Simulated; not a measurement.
# Sn2LiIr, a composed functional: a self-consistent calculation at fixed positions

Program: an electronic-structure code (development build), plane waves with its own PAW datasets. The cell is a known structure type with other elements put in, then strained and with its atoms displaced. It was generated, and needn't be a real material.

## Input

Lengths are in Å, energies in eV and positions fractional. Keys for the starting density, mixing and convergence are left out.

```yaml
crystal:
  lattice:
    - [0.116113, 3.219424, 3.258533]
    - [3.259067, 0.013538, 3.361107]
    - [3.277308, 3.340239, -0.004703]
  atoms:
    - { symbol: Sn, position: [0.235536, 0.228362, 0.286725] }
    - { symbol: Sn, position: [0.775291, 0.787685, 0.706363] }
    - { symbol: Li, position: [0.99659, 0.019116, 0.979544] }
    - { symbol: Ir, position: [0.486074, 0.515012, 0.481408] }
kpoints:
  mp_grid: { grid: [5, 5, 5], shift: [0.0, 0.0, 0.0] }
magnetization:
  spin_polarized: false
scf:
  occupations: { method: fermi_dirac, width: 0.0429 }
  lower_state_search: "off"
hamiltonian:
  pseudopotentials: { kind: paw }
  xc:
    exchange: { pbe: { weight: 1.0, kappa: 1.223, mu: 0.191 } }
    correlation: pbesol
basis:
  ecutwfc: 420
```

## Result

- Free energy: -24147.1132 eV per cell, -6036.7783 eV per atom (its zero depends on the PAW datasets)
- Energy extrapolated to zero smearing: -24147.1071 eV per cell
- Valence electrons: 48
- k-points at the start of the run: 63
- Spin: not polarised

Electrons near each atom are the smooth valence density's integral over a sphere (radii in Å: Sn 1.40, Li 1.40, Ir 1.40). The spheres may overlap, only waves up to 11 Å⁻¹ are summed, and the values aren't ionic charges.

| Atom | Electrons |
|---|---|
| Sn 1 | 12.41 |
| Sn 2 | 12.42 |
| Li 3 | 2.87 |
| Ir 4 | 16.06 |

Long-wave Fourier components of the smooth valence density, as its integral over the cell times exp(-iG·r), in electrons:

| h k l | d, Å | Re | Im |
|---|---|---|---|
| 0 0 1 | 3.823 | -14.9 | -1.26 |
| 1 1 1 | 3.818 | -11.2 | -1.21 |
| 0 1 0 | 3.793 | -6.43 | 0.71 |
| 1 0 0 | 3.638 | -7.38 | -1.08 |
| 1 1 0 | 3.310 | -3.87 | 1.15 |
| 1 0 1 | 3.270 | -4.85 | 2.71 |
| 0 1 1 | 3.207 | -4.66 | 0.75 |
| 0 1 -1 | 2.366 | 20.4 | -2.80 |
| 1 2 1 | 2.340 | 21.1 | -1.42 |
| 1 1 2 | 2.339 | 21.1 | 1.39 |
| 2 1 1 | 2.288 | 20.5 | 0.31 |
| 1 0 -1 | 2.268 | 19.8 | -0.99 |
| 1 -1 0 | 2.243 | 20.2 | 1.66 |
| 1 2 0 | 2.016 | -9.21 | 0.92 |

This state isn't known to be the ground state.
